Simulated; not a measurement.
# Sn2BeTiZn2, r2SCAN: a self-consistent calculation at fixed positions

Program: an electronic-structure code (development build), plane waves with its own PAW datasets. The cell is a crystal's, with a point defect. It was generated, and needn't be a real material.

## Input

Lengths are in Å, energies in eV and positions fractional. Keys for the starting density, mixing and convergence are left out.

```yaml
crystal:
  lattice:
    - [-3.101938, 0.00021, 3.081607]
    - [3.050835, 0.026, 3.030505]
    - [0.02579, 6.109267, 0.026211]
  atoms:
    - { symbol: Sn, position: [0.038412, 0.985701, 0.4979] }
    - { symbol: Sn, position: [0.535078, 0.492687, 0.007701] }
    - { symbol: Be, position: [0.003727, 0.481861, 0.241626] }
    - { symbol: Ti, position: [0.508183, 0.989648, 0.759035] }
    - { symbol: Zn, position: [0.020179, 0.020615, 0.981925] }
    - { symbol: Zn, position: [0.564983, 0.491902, 0.518197] }
kpoints:
  mp_grid: { grid: [4, 4, 3], shift: [0.0, 0.5, 0.5] }
magnetization:
  spin_polarized: false
scf:
  occupations: { method: cold, width: 0.0462 }
  lower_state_search: "off"
hamiltonian:
  pseudopotentials: { kind: paw }
  xc: r2scan
basis:
  ecutwfc: 500
```

## Result

- Free energy: -21324.6644 eV per cell, -3554.1107 eV per atom (its zero depends on the PAW datasets)
- Energy extrapolated to zero smearing: -21324.6653 eV per cell
- Valence electrons: 66
- k-points at the start of the run: 24
- Spin: not polarised

Electrons near each atom are the smooth valence density's integral over a sphere (radii in Å: Sn 1.40, Be 1.31, Ti 1.40, Zn 1.40). The spheres may overlap, only waves up to 11 Å⁻¹ are summed, and the values aren't ionic charges.

| Atom | Electrons |
|---|---|
| Sn 1 | 12.38 |
| Sn 2 | 12.44 |
| Be 3 | 1.68 |
| Ti 4 | 11.16 |
| Zn 5 | 11.30 |
| Zn 6 | 11.26 |

Long-wave Fourier components of the smooth valence density, as its integral over the cell times exp(-iG·r), in electrons:

| h k l | d, Å | Re | Im |
|---|---|---|---|
| 0 0 1 | 6.109 | 0.65 | 10.7 |
| 1 0 0 | 4.372 | -7.52 | 2.93 |
| 0 1 0 | 4.300 | 8.03 | -0.85 |
| 1 0 1 | 3.556 | -1.77 | -9.05 |
| 1 0 -1 | 3.555 | -0.54 | 8.09 |
| 0 1 1 | 3.536 | -0.43 | 7.26 |
| 0 1 -1 | 3.496 | 0.51 | -11.0 |
| 1 -1 0 | 3.076 | 24.2 | -7.75 |
| 1 1 0 | 3.056 | 24.6 | -8.03 |
| 0 0 2 | 3.054 | 25.3 | 0.18 |
| 1 -1 -1 | 2.757 | 1.02 | 9.09 |
| 1 1 1 | 2.742 | 0.33 | -4.44 |
| 1 -1 1 | 2.738 | 0.12 | -0.90 |
| 1 1 -1 | 2.723 | -0.69 | 5.59 |

This state isn't known to be the ground state.
